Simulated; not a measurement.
# Am2O4, PBE +U: a self-consistent calculation at fixed positions

Program: an electronic-structure code (development build), plane waves with its own PAW datasets. The cell is a known structure type with other elements put in, at an estimated volume. It was generated, and needn't be a real material.

## Input

Lengths are in Å, energies in eV and positions fractional. Keys for the starting density, mixing and convergence are left out.

```yaml
crystal:
  lattice:
    - [2.72257982, 2.72257982, 0.0]
    - [-2.72257982, 2.72257982, 0.0]
    - [0.0, 0.0, 5.44515964]
  atoms:
    - { symbol: Am, position: [0.0, 0.0, 0.0], spin: 5.0 }
    - { symbol: Am, position: [0.5, 0.5, 0.5], spin: 5.0 }
    - { symbol: O, position: [0.5, 0.0, 0.25] }
    - { symbol: O, position: [0.0, 0.5, 0.75] }
    - { symbol: O, position: [0.5, 0.0, 0.75] }
    - { symbol: O, position: [0.0, 0.5, 0.25] }
kpoints:
  mp_grid: { grid: [5, 5, 4], shift: [0.5, 0.5, 0.0] }
magnetization:
  spin_polarized: true
scf:
  occupations: { method: fermi_dirac, width: 0.0255 }
hamiltonian:
  pseudopotentials: { kind: paw }
  xc: pbe
  hubbard:
    projectors: all-electron-ortho-atomic
    sites: [{ species: Am, l: f, u_eff: 5.84 }]
basis:
  ecutwfc: 420
```

## Result

- Free energy: -33502.5251 eV per cell, -5583.7542 eV per atom (its zero depends on the PAW datasets)
- Energy extrapolated to zero smearing: -33502.5203 eV per cell
- Valence electrons: 58
- k-points at the start of the run: 18
- Spin: collinear
- Total spin moment of the cell: about 10.0 μB

Electrons near each atom are the smooth valence density's integral over a sphere (radii in Å: Am 1.40, O 0.95). The spheres may overlap, only waves up to 11 Å⁻¹ are summed, and the values aren't ionic charges. The spin moments are the program's own, from other spheres that don't overlap.

| Atom | Electrons | Spin moment, μB |
|---|---|---|
| Am 1 | 14.40 | 5.22 |
| Am 2 | 14.40 | 5.22 |
| O 3 | 5.66 | -0.38 |
| O 4 | 5.66 | -0.38 |
| O 5 | 5.66 | -0.38 |
| O 6 | 5.66 | -0.38 |

Long-wave Fourier components of the smooth valence density, as the integral over the cell of the density times exp(-iG·r), in electrons:

| h k l | d, Å | Re | Im |
|---|---|---|---|
| 0 1 1 | 3.144 | 18.1 | 0.00 |
| 0 1 -1 | 3.144 | 18.1 | 0.00 |
| 1 0 1 | 3.144 | 18.1 | 0.00 |
| 1 0 -1 | 3.144 | 18.1 | 0.00 |
| 0 0 2 | 2.723 | -1.58 | 0.00 |
| 1 1 0 | 2.723 | -1.57 | 0.00 |
| 1 -1 0 | 2.723 | -1.57 | 0.00 |
| 0 2 0 | 1.925 | 19.9 | 0.00 |
| 1 1 2 | 1.925 | 19.9 | 0.00 |
| 1 1 -2 | 1.925 | 19.9 | 0.00 |
| 1 -1 2 | 1.925 | 19.9 | 0.00 |
| 1 -1 -2 | 1.925 | 19.9 | 0.00 |
| 2 0 0 | 1.925 | 19.9 | 0.00 |
| 0 1 3 | 1.642 | 5.59 | 0.00 |

This state isn't known to be the ground state. An open f shell has many self-consistent states, and a run often ends in a higher one.
